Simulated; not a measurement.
# Y2GeCl6, PBEsol: a self-consistent calculation at fixed positions

Program: an electronic-structure code (development build), plane waves with its own PAW datasets. The cell is a known structure type with other elements put in, at an estimated volume. It was generated, and needn't be a real material.

## Input

Lengths are in Å, energies in eV and positions fractional. Keys for the starting density, mixing and convergence are left out.

```yaml
crystal:
  lattice:
    - [0.0, 4.946875, 4.946875]
    - [4.946875, 0.0, 4.946875]
    - [4.946875, 4.946875, 0.0]
  atoms:
    - { symbol: "Y", position: [0.25, 0.25, 0.25] }
    - { symbol: "Y", position: [0.75, 0.75, 0.75] }
    - { symbol: Ge, position: [0.0, 0.0, 0.0] }
    - { symbol: Cl, position: [0.77, 0.23, 0.23] }
    - { symbol: Cl, position: [0.23, 0.77, 0.23] }
    - { symbol: Cl, position: [0.23, 0.77, 0.77] }
    - { symbol: Cl, position: [0.77, 0.23, 0.77] }
    - { symbol: Cl, position: [0.23, 0.23, 0.77] }
    - { symbol: Cl, position: [0.77, 0.77, 0.23] }
kpoints:
  mp_grid: { grid: [3, 3, 3], shift: [0.0, 0.0, 0.0] }
magnetization:
  spin_polarized: false
scf:
  occupations: { method: fermi_dirac }
  lower_state_search: "off"
hamiltonian:
  pseudopotentials: { kind: paw }
  xc: pbesol
basis:
  ecutwfc: 420
```

## Result

- Free energy: -18214.3368 eV per cell, -2023.8152 eV per atom (its zero depends on the PAW datasets)
- Energy extrapolated to zero smearing: -18214.1853 eV per cell
- Valence electrons: 78
- k-points at the start of the run: 4
- Spin: not polarised

Electrons near each atom are the smooth valence density's integral over a sphere (radii in Å: Y 1.40, Ge 1.40, Cl 1.28). The spheres may overlap, only waves up to 11 Å⁻¹ are summed, and the values aren't ionic charges.

| Atom | Electrons |
|---|---|
| Y 1 | 8.61 |
| Y 2 | 8.61 |
| Ge 3 | 13.62 |
| Cl 4 | 6.22 |
| Cl 5 | 6.22 |
| Cl 6 | 6.22 |
| Cl 7 | 6.22 |
| Cl 8 | 6.22 |
| Cl 9 | 6.22 |

Long-wave Fourier components of the smooth valence density, as its integral over the cell times exp(-iG·r), in electrons:

| h k l | d, Å | Re | Im |
|---|---|---|---|
| 0 0 1 | 5.712 | 16.6 | 0.00 |
| 0 1 0 | 5.712 | 16.6 | 0.00 |
| 1 0 0 | 5.712 | 16.6 | 0.00 |
| 1 1 1 | 5.712 | 16.6 | 0.00 |
| 0 1 1 | 4.947 | 7.71 | 0.00 |
| 1 0 1 | 4.947 | 7.71 | 0.00 |
| 1 1 0 | 4.947 | 7.71 | 0.00 |
| 0 1 -1 | 3.498 | 14.5 | 0.00 |
| 1 0 -1 | 3.498 | 14.5 | 0.00 |
| 1 1 2 | 3.498 | 14.5 | 0.00 |
| 1 -1 0 | 3.498 | 14.5 | 0.00 |
| 1 2 1 | 3.498 | 14.5 | 0.00 |
| 2 1 1 | 3.498 | 14.5 | 0.00 |
| 0 1 2 | 2.983 | 8.71 | 0.00 |

This state isn't known to be the ground state.
